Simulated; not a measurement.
# CoF3, PBE0: a self-consistent calculation at fixed positions

Program: an electronic-structure code (development build), plane waves with its own PAW datasets. The cell is a known structure type with other elements put in, at an estimated volume. It was generated, and needn't be a real material.

## Input

Lengths are in Å, energies in eV and positions fractional. Keys for the starting density, mixing and convergence are left out.

```yaml
crystal:
  lattice:
    - [3.722228, 0.0, 0.0]
    - [0.0, 3.722228, 0.0]
    - [0.0, 0.0, 3.722228]
  atoms:
    - { symbol: Co, position: [0.0, 0.0, 0.0], spin: 3.0 }
    - { symbol: F, position: [0.5, 0.0, 0.0], spin: 0.0 }
    - { symbol: F, position: [0.0, 0.5, 0.0], spin: 0.0 }
    - { symbol: F, position: [0.0, 0.0, 0.5], spin: 0.0 }
kpoints:
  mp_grid: { grid: [5, 5, 5], shift: [0, 0, 0] }
magnetization:
  spin_polarized: true
scf:
  occupations: { method: fermi_dirac, width: 0.1144 }
hamiltonian:
  pseudopotentials: { kind: paw }
  xc: pbe0
basis:
  ecutwfc: 420
```

## Result

- Free energy: -7549.0699 eV per cell, -1887.2675 eV per atom (its zero depends on the PAW datasets)
- Energy extrapolated to zero smearing: -7549.0699 eV per cell
- Valence electrons: 38
- k-points at the start of the run: 10
- Spin: collinear
- Total spin moment of the cell: about 4.0 μB

Electrons near each atom are the smooth valence density's integral over a sphere (radii in Å: Co 1.39, F 0.96). The spheres may overlap, only waves up to 11 Å⁻¹ are summed, and the values aren't ionic charges. The spin moments are the program's own, from other spheres that don't overlap.

| Atom | Electrons | Spin moment, μB |
|---|---|---|
| Co 1 | 17.54 | 3.25 |
| F 2 | 6.81 | 0.18 |
| F 3 | 6.82 | 0.16 |
| F 4 | 6.81 | 0.18 |

Long-wave Fourier components of the smooth valence density, as the integral over the cell of the density times exp(-iG·r), in electrons:

| h k l | d, Å | Re | Im |
|---|---|---|---|
| 0 0 1 | 3.722 | 19.3 | 0.00 |
| 0 1 0 | 3.722 | 19.2 | 0.00 |
| 1 0 0 | 3.722 | 19.3 | 0.00 |
| 0 1 1 | 2.632 | 6.23 | 0.00 |
| 0 1 -1 | 2.632 | 6.23 | 0.00 |
| 1 0 1 | 2.632 | 6.35 | 0.00 |
| 1 0 -1 | 2.632 | 6.18 | 0.00 |
| 1 1 0 | 2.632 | 6.23 | 0.00 |
| 1 -1 0 | 2.632 | 6.23 | 0.00 |
| 1 1 1 | 2.149 | -2.90 | 0.00 |
| 1 1 -1 | 2.149 | -3.01 | 0.00 |
| 1 -1 1 | 2.149 | -2.90 | 0.00 |
| 1 -1 -1 | 2.149 | -3.01 | 0.00 |
| 0 0 2 | 1.861 | 20.0 | 0.00 |

This state isn't known to be the ground state. A hybrid can settle in a wrong state on a partly filled d or f shell, so these values are doubtful.
